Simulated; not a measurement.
# Pt4Gd2Sn2, r2SCAN: a self-consistent calculation at fixed positions

Program: an electronic-structure code (development build), plane waves with its own PAW datasets. The cell is strained, with displaced atoms. It was generated, and needn't be a real material.

## Input

Lengths are in Å, energies in eV and positions fractional. Keys for the starting density, mixing and convergence are left out.

```yaml
crystal:
  lattice:
    - [2.228909, 3.933883, -0.065915]
    - [-2.20468, 3.919894, -0.033663]
    - [-0.064527, -0.115021, 8.783247]
  atoms:
    - { symbol: Pt, position: [0.30414, 0.360319, 0.582737] }
    - { symbol: Pt, position: [0.669645, 0.677153, 0.101105] }
    - { symbol: Pt, position: [0.331528, 0.409779, 0.928481] }
    - { symbol: Pt, position: [0.692203, 0.715573, 0.404173] }
    - { symbol: Gd, position: [0.33054, 0.384783, 0.23099] }
    - { symbol: Gd, position: [0.675733, 0.692482, 0.745339] }
    - { symbol: Sn, position: [0.983652, 0.035976, 0.011312] }
    - { symbol: Sn, position: [0.001395, 0.954543, 0.519871] }
kpoints:
  mp_grid: { grid: [5, 5, 2], shift: [0.0, 0.0, 0.0] }
magnetization:
  spin_polarized: false
scf:
  occupations: { method: fermi_dirac, width: 0.0218 }
  lower_state_search: standard
hamiltonian:
  pseudopotentials: { kind: paw }
  xc: r2scan
basis:
  ecutwfc: 500
```

## Result

- Free energy: -80905.9534 eV per cell, -10113.2442 eV per atom (its zero depends on the PAW datasets)
- Energy extrapolated to zero smearing: -80905.9459 eV per cell
- Valence electrons: 136
- k-points at the start of the run: 26
- Spin: not polarised

Electrons near each atom are the smooth valence density's integral over a sphere (radii in Å: Pt 1.40, Gd 1.40, Sn 1.40). The spheres may overlap, only waves up to 11 Å⁻¹ are summed, and the values aren't ionic charges.

| Atom | Electrons |
|---|---|
| Pt 1 | 17.30 |
| Pt 2 | 17.31 |
| Pt 3 | 17.28 |
| Pt 4 | 17.28 |
| Gd 5 | 16.10 |
| Gd 6 | 15.95 |
| Sn 7 | 12.59 |
| Sn 8 | 12.74 |

Long-wave Fourier components of the smooth valence density, as the integral over the cell of the density times exp(-iG·r), in electrons:

| h k l | d, Å | Re | Im |
|---|---|---|---|
| 0 0 1 | 8.780 | 1.79 | -3.08 |
| 0 0 2 | 4.390 | 19.0 | -9.57 |
| 1 1 0 | 3.926 | -18.4 | 11.1 |
| 1 0 0 | 3.870 | -14.2 | 1.07 |
| 0 1 0 | 3.850 | -23.3 | 11.5 |
| 1 1 -1 | 3.619 | 8.95 | -4.42 |
| 1 0 -1 | 3.575 | -6.40 | -3.22 |
| 1 1 1 | 3.550 | 7.41 | -1.04 |
| 0 1 -1 | 3.526 | -7.26 | -6.04 |
| 0 1 1 | 3.526 | -3.86 | -3.34 |
| 1 0 1 | 3.509 | -0.95 | 1.24 |
| 1 1 -2 | 2.965 | 17.5 | 5.99 |
| 1 0 -2 | 2.940 | 20.5 | -2.98 |
| 0 0 3 | 2.927 | -1.12 | 1.27 |

This state isn't known to be the ground state. Spin polarisation was switched off, and a magnetic state may lie much lower.
